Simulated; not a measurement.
# Eu4Ga4Sn4, PBE: a self-consistent calculation at fixed positions

Program: an electronic-structure code (development build), plane waves with its own PAW datasets. The cell is disordered. It was generated, and needn't be a real material.

## Input

Lengths are in Å, energies in eV and positions fractional. Keys for the starting density, mixing and convergence are left out.

```yaml
crystal:
  lattice:
    - [7.96914, -1.36203, -0.671526]
    - [0.851373, 7.362276, 1.280418]
    - [-1.1563, -0.096783, 6.083269]
  atoms:
    - { symbol: Eu, position: [0.987697, 0.888417, 0.051994] }
    - { symbol: Eu, position: [0.566964, 0.509634, 0.918816] }
    - { symbol: Eu, position: [0.785268, 0.126597, 0.409077] }
    - { symbol: Eu, position: [0.234721, 0.17235, 0.706858] }
    - { symbol: Ga, position: [0.002115, 0.49746, 0.409769] }
    - { symbol: Ga, position: [0.682718, 0.708959, 0.464077] }
    - { symbol: Ga, position: [0.926874, 0.538209, 0.798636] }
    - { symbol: Ga, position: [0.230879, 0.744414, 0.668163] }
    - { symbol: Sn, position: [0.583576, 0.948841, 0.798404] }
    - { symbol: Sn, position: [0.378178, 0.01125, 0.30385] }
    - { symbol: Sn, position: [0.135141, 0.305848, 0.139075] }
    - { symbol: Sn, position: [0.477962, 0.393108, 0.406021] }
kpoints:
  mp_grid: { grid: [3, 3, 3], shift: [0.0, 0.0, 0.5] }
magnetization:
  spin_polarized: false
scf:
  occupations: { method: fermi_dirac }
  lower_state_search: "off"
hamiltonian:
  pseudopotentials: { kind: paw }
  xc: pbe
basis:
  ecutwfc: 420
```

## Result

- Free energy: -74270.4664 eV per cell, -6189.2055 eV per atom (its zero depends on the PAW datasets)
- Energy extrapolated to zero smearing: -74268.6861 eV per cell
- Valence electrons: 176
- k-points at the start of the run: 14
- Spin: not polarised

Electrons near each atom are the smooth valence density's integral over a sphere (radii in Å: Eu 1.40, Ga 1.40, Sn 1.40). The spheres may overlap, only waves up to 11 Å⁻¹ are summed, and the values aren't ionic charges.

| Atom | Electrons |
|---|---|
| Eu 1 | 14.70 |
| Eu 2 | 14.72 |
| Eu 3 | 14.72 |
| Eu 4 | 14.77 |
| Ga 5 | 11.85 |
| Ga 6 | 11.79 |
| Ga 7 | 11.86 |
| Ga 8 | 11.72 |
| Sn 9 | 12.23 |
| Sn 10 | 12.23 |
| Sn 11 | 12.28 |
| Sn 12 | 12.30 |

Long-wave Fourier components of the smooth valence density, as its integral over the cell times exp(-iG·r), in electrons:

| h k l | d, Å | Re | Im |
|---|---|---|---|
| 1 0 0 | 7.824 | 1.24 | -2.43 |
| 0 1 0 | 7.452 | -2.87 | -3.58 |
| 0 0 1 | 5.935 | -16.0 | 5.16 |
| 1 -1 0 | 5.492 | 9.20 | -8.37 |
| 1 0 -1 | 5.448 | 6.02 | 1.74 |
| 1 1 0 | 5.306 | -20.9 | -5.85 |
| 0 1 1 | 4.934 | -15.4 | -0.03 |
| 1 -1 -1 | 4.703 | 13.2 | -1.28 |
| 0 1 -1 | 4.397 | 18.8 | 9.82 |
| 1 0 1 | 4.235 | 13.8 | -9.40 |
| 1 1 -1 | 4.145 | 0.04 | 3.57 |
| 2 0 0 | 3.912 | 10.6 | -12.3 |
| 1 1 1 | 3.790 | 14.8 | -5.61 |
| 2 0 -1 | 3.735 | 13.2 | -0.26 |

This state isn't known to be the ground state.
